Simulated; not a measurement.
# Na2O8V2Ca2, r2SCAN: a self-consistent calculation at fixed positions

Program: an electronic-structure code (development build), plane waves with its own PAW datasets. The cell is strained, with displaced atoms. It was generated, and needn't be a real material.

## Input

Lengths are in Å, energies in eV and positions fractional. Keys for the starting density, mixing and convergence are left out.

```yaml
crystal:
  lattice:
    - [2.87285436, 4.60334712, 0.08582431]
    - [2.93570004, -4.64313919, -0.03102745]
    - [-0.06661652, -0.08994619, -7.05191471]
  atoms:
    - { symbol: Na, position: [0.51476114, 0.50688029, 0.99111051] }
    - { symbol: Na, position: [0.48262468, 0.48852005, 0.50362997] }
    - { symbol: O, position: [0.25892004, 0.75680139, 0.43304782] }
    - { symbol: O, position: [0.73997993, 0.23962486, 0.94024511] }
    - { symbol: O, position: [0.7450235, 0.25974396, 0.56086197] }
    - { symbol: O, position: [0.25360011, 0.74710654, 0.05767238] }
    - { symbol: O, position: [0.70326117, 0.82528274, 0.73527154] }
    - { symbol: O, position: [0.28496695, 0.14373028, 0.25514362] }
    - { symbol: O, position: [0.82536153, 0.72852483, 0.24735335] }
    - { symbol: O, position: [0.19218062, 0.27605604, 0.75149913] }
    - { symbol: V, position: [0.85507481, 0.14821212, 0.74446492] }
    - { symbol: V, position: [0.15609489, 0.83478856, 0.24184747] }
    - { symbol: Ca, position: [0.18268524, 0.85079801, 0.74889289] }
    - { symbol: Ca, position: [0.81228744, 0.15242769, 0.24991689] }
kpoints:
  mp_grid: { grid: [4, 4, 3], shift: [0.0, 0.0, 0.5] }
magnetization:
  spin_polarized: false
scf:
  occupations: { method: fermi_dirac }
  lower_state_search: "off"
hamiltonian:
  pseudopotentials: { kind: paw }
  xc: r2scan
basis:
  ecutwfc: 500
```

## Result

- Free energy: -17018.3206 eV per cell, -1215.5943 eV per atom (its zero depends on the PAW datasets)
- Energy extrapolated to zero smearing: -17018.3206 eV per cell
- Valence electrons: 112
- k-points at the start of the run: 26
- Spin: not polarised

Electrons near each atom are the smooth valence density's integral over a sphere (radii in Å: Na 1.40, O 0.95, V 1.40, Ca 1.40). The spheres may overlap, only waves up to 11 Å⁻¹ are summed, and the values aren't ionic charges.

| Atom | Electrons |
|---|---|
| Na 1 | 8.40 |
| Na 2 | 8.43 |
| O 3 | 5.92 |
| O 4 | 5.77 |
| O 5 | 5.82 |
| O 6 | 5.92 |
| O 7 | 5.86 |
| O 8 | 5.96 |
| O 9 | 5.85 |
| O 10 | 5.83 |
| V 11 | 15.99 |
| V 12 | 17.27 |
| Ca 13 | 8.44 |
| Ca 14 | 8.42 |

Long-wave Fourier components of the smooth valence density, as its integral over the cell times exp(-iG·r), in electrons:

| h k l | d, Å | Re | Im |
|---|---|---|---|
| 0 0 1 | 7.049 | -0.28 | 0.46 |
| 0 1 0 | 4.949 | 9.35 | 0.98 |
| 1 0 0 | 4.887 | 3.42 | -0.82 |
| 1 -1 0 | 4.622 | -4.69 | -0.72 |
| 1 0 -1 | 4.073 | 11.9 | 1.25 |
| 0 1 -1 | 4.055 | -14.6 | 2.01 |
| 0 1 1 | 4.045 | 14.6 | 0.64 |
| 1 0 1 | 3.962 | -11.2 | -0.27 |
| 1 -1 -1 | 3.911 | 18.6 | -4.20 |
| 1 -1 1 | 3.821 | -19.7 | 2.22 |
| 0 0 2 | 3.525 | -21.9 | -1.47 |
| 1 1 0 | 2.904 | 40.6 | 0.09 |
| 1 0 -2 | 2.900 | -30.0 | 1.98 |
| 0 1 -2 | 2.874 | -32.6 | -0.31 |

This state isn't known to be the ground state.
